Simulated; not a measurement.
# Pr2Mn2Ge2, PBE +U: a self-consistent calculation at fixed positions

Program: an electronic-structure code (development build), plane waves with its own PAW datasets. The cell is a known structure type with other elements put in, at an estimated volume. It was generated, and needn't be a real material.

## Input

Lengths are in Å, energies in eV and positions fractional. Keys for the starting density, mixing and convergence are left out.

```yaml
crystal:
  lattice:
    - [0.0, 4.19801714, 0.0]
    - [4.19801714, 0.0, 0.0]
    - [2.09900857, 2.09900857, -7.22518102]
  atoms:
    - { symbol: Pr, position: [0.5829, 0.5829, 0.8342] }
    - { symbol: Pr, position: [0.3329, 0.8329, 0.3342] }
    - { symbol: Mn, position: [0.1686, 0.1686, 0.6628] }
    - { symbol: Mn, position: [0.9186, 0.4186, 0.1628] }
    - { symbol: Ge, position: [0.0, 0.0, 0.0] }
    - { symbol: Ge, position: [0.75, 0.25, 0.5] }
kpoints:
  mp_grid: { grid: [5, 5, 3], shift: [0.5, 0.5, 0.5] }
magnetization:
  spin_polarized: true
scf:
  occupations: { method: gaussian, width: 0.0145 }
hamiltonian:
  pseudopotentials: { kind: paw }
  xc: pbe
  hubbard:
    projectors: all-electron-ortho-atomic
    sites:
      - { species: Mn, l: d, u_eff: 4.74 }
      - { species: Pr, l: f, u_eff: 6.07 }
basis:
  ecutwfc: 420
```

## Result

- Free energy: -30253.7123 eV per cell, -5042.2854 eV per atom (its zero depends on the PAW datasets)
- Energy extrapolated to zero smearing: -30253.7122 eV per cell
- Valence electrons: 84
- k-points at the start of the run: 38 (the crystal's symmetry wasn't imposed)
- Spin: collinear
- Total spin moment of the cell: about 4.0 μB

Electrons near each atom are the smooth valence density's integral over a sphere (radii in Å: Pr 1.40, Mn 1.40, Ge 1.40). The spheres may overlap, only waves up to 11 Å⁻¹ are summed, and the values aren't ionic charges. The spin moments are the program's own, from other spheres that don't overlap.

| Atom | Electrons | Spin moment, μB |
|---|---|---|
| Pr 1 | 10.41 | -2.13 |
| Pr 2 | 10.41 | -2.13 |
| Mn 3 | 14.37 | 4.07 |
| Mn 4 | 14.37 | 4.07 |
| Ge 5 | 13.40 | -0.03 |
| Ge 6 | 13.40 | -0.03 |

Long-wave Fourier components of the smooth valence density, as its integral over the cell times exp(-iG·r), in electrons:

| h k l | d, Å | Re | Im |
|---|---|---|---|
| 0 1 0 | 4.031 | 3.81 | -16.8 |
| 0 1 1 | 4.031 | 3.80 | 16.8 |
| 1 0 0 | 4.031 | 16.8 | 3.81 |
| 1 0 1 | 4.031 | 16.8 | -3.80 |
| 0 0 2 | 3.613 | 4.26 | -8.05 |
| 0 1 2 | 3.165 | -6.97 | -5.71 |
| 0 1 -1 | 3.165 | -6.99 | 5.71 |
| 1 0 2 | 3.165 | 5.71 | -6.97 |
| 1 0 -1 | 3.165 | 5.71 | 6.99 |
| 1 1 0 | 2.746 | 13.1 | -24.9 |
| 1 1 2 | 2.746 | 13.1 | 24.9 |
| 1 -1 1 | 2.746 | 13.1 | 24.9 |
| 1 -1 -1 | 2.746 | 13.1 | -24.9 |
| 0 1 3 | 2.381 | 25.5 | 7.11 |

This state isn't known to be the ground state. An open f shell has many self-consistent states, and a run often ends in a higher one.
